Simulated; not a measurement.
# Mo2Cd2F8, a composed functional: a self-consistent calculation at fixed positions

Program: an electronic-structure code (development build), plane waves with its own PAW datasets. The cell is a known structure type with other elements put in, at an estimated volume. It was generated, and needn't be a real material.

## Input

Lengths are in Å, energies in eV and positions fractional. Keys for the starting density, mixing and convergence are left out.

```yaml
crystal:
  lattice:
    - [4.109475, 0.0, 0.0]
    - [2.054737, -7.351938, 0.0]
    - [0.0, 0.0, -5.84264]
  atoms:
    - { symbol: Mo, position: [0.84411, 0.31178, 0.546] }
    - { symbol: Mo, position: [0.15589, 0.68822, 0.046] }
    - { symbol: Cd, position: [0.41589, 0.16822, 0.0] }
    - { symbol: Cd, position: [0.58411, 0.83178, 0.5] }
    - { symbol: F, position: [0.3355, 0.329, 0.2778] }
    - { symbol: F, position: [0.6645, 0.671, 0.7778] }
    - { symbol: F, position: [0.2994, 0.4012, 0.8019] }
    - { symbol: F, position: [0.7006, 0.5988, 0.3019] }
    - { symbol: F, position: [0.4632, 0.0736, 0.6581] }
    - { symbol: F, position: [0.5368, 0.9264, 0.1581] }
    - { symbol: F, position: [0.9188, 0.1624, 0.981] }
    - { symbol: F, position: [0.0812, 0.8376, 0.481] }
kpoints:
  mp_grid: { grid: [5, 3, 3], shift: [0.5, 0.0, 0.0] }
magnetization:
  spin_polarized: false
scf:
  occupations: { method: fermi_dirac }
  lower_state_search: "off"
hamiltonian:
  pseudopotentials: { kind: paw }
  xc:
    exchange: { pbe: { weight: 1.0, kappa: 0.69, mu: 0.101 } }
    correlation: { pbe: { weight: 1.0, beta: 0.0847 } }
basis:
  ecutwfc: 420
```

## Result

- Free energy: -32381.7774 eV per cell, -2698.4815 eV per atom (its zero depends on the PAW datasets)
- Energy extrapolated to zero smearing: -32381.3328 eV per cell
- Valence electrons: 124
- k-points at the start of the run: 16
- Spin: not polarised

Electrons near each atom are the smooth valence density's integral over a sphere (radii in Å: Mo 1.40, Cd 1.40, F 0.96). The spheres may overlap, only waves up to 11 Å⁻¹ are summed, and the values aren't ionic charges.

| Atom | Electrons |
|---|---|
| Mo 1 | 11.86 |
| Mo 2 | 11.86 |
| Cd 3 | 19.36 |
| Cd 4 | 19.36 |
| F 5 | 6.65 |
| F 6 | 6.65 |
| F 7 | 6.64 |
| F 8 | 6.64 |
| F 9 | 6.72 |
| F 10 | 6.72 |
| F 11 | 6.71 |
| F 12 | 6.71 |

Long-wave Fourier components of the smooth valence density, as its integral over the cell times exp(-iG·r), in electrons:

| h k l | d, Å | Re | Im |
|---|---|---|---|
| 0 1 0 | 7.352 | 10.6 | 0.00 |
| 0 1 1 | 4.574 | 7.45 | -18.5 |
| 0 1 -1 | 4.574 | -7.45 | -18.5 |
| 1 1 0 | 3.958 | -27.5 | 0.00 |
| 1 0 0 | 3.958 | -27.5 | 0.00 |
| 0 2 0 | 3.676 | -29.3 | 0.00 |
| 1 0 1 | 3.277 | -1.79 | -22.2 |
| 1 0 -1 | 3.277 | 1.79 | -22.2 |
| 1 1 1 | 3.277 | 1.79 | 22.2 |
| 1 1 -1 | 3.277 | -1.79 | 22.2 |
| 1 2 0 | 3.149 | -3.33 | 0.00 |
| 1 -1 0 | 3.149 | -3.33 | 0.00 |
| 0 2 1 | 3.111 | 4.70 | -37.5 |
| 0 2 -1 | 3.111 | -4.70 | -37.5 |

This state isn't known to be the ground state.
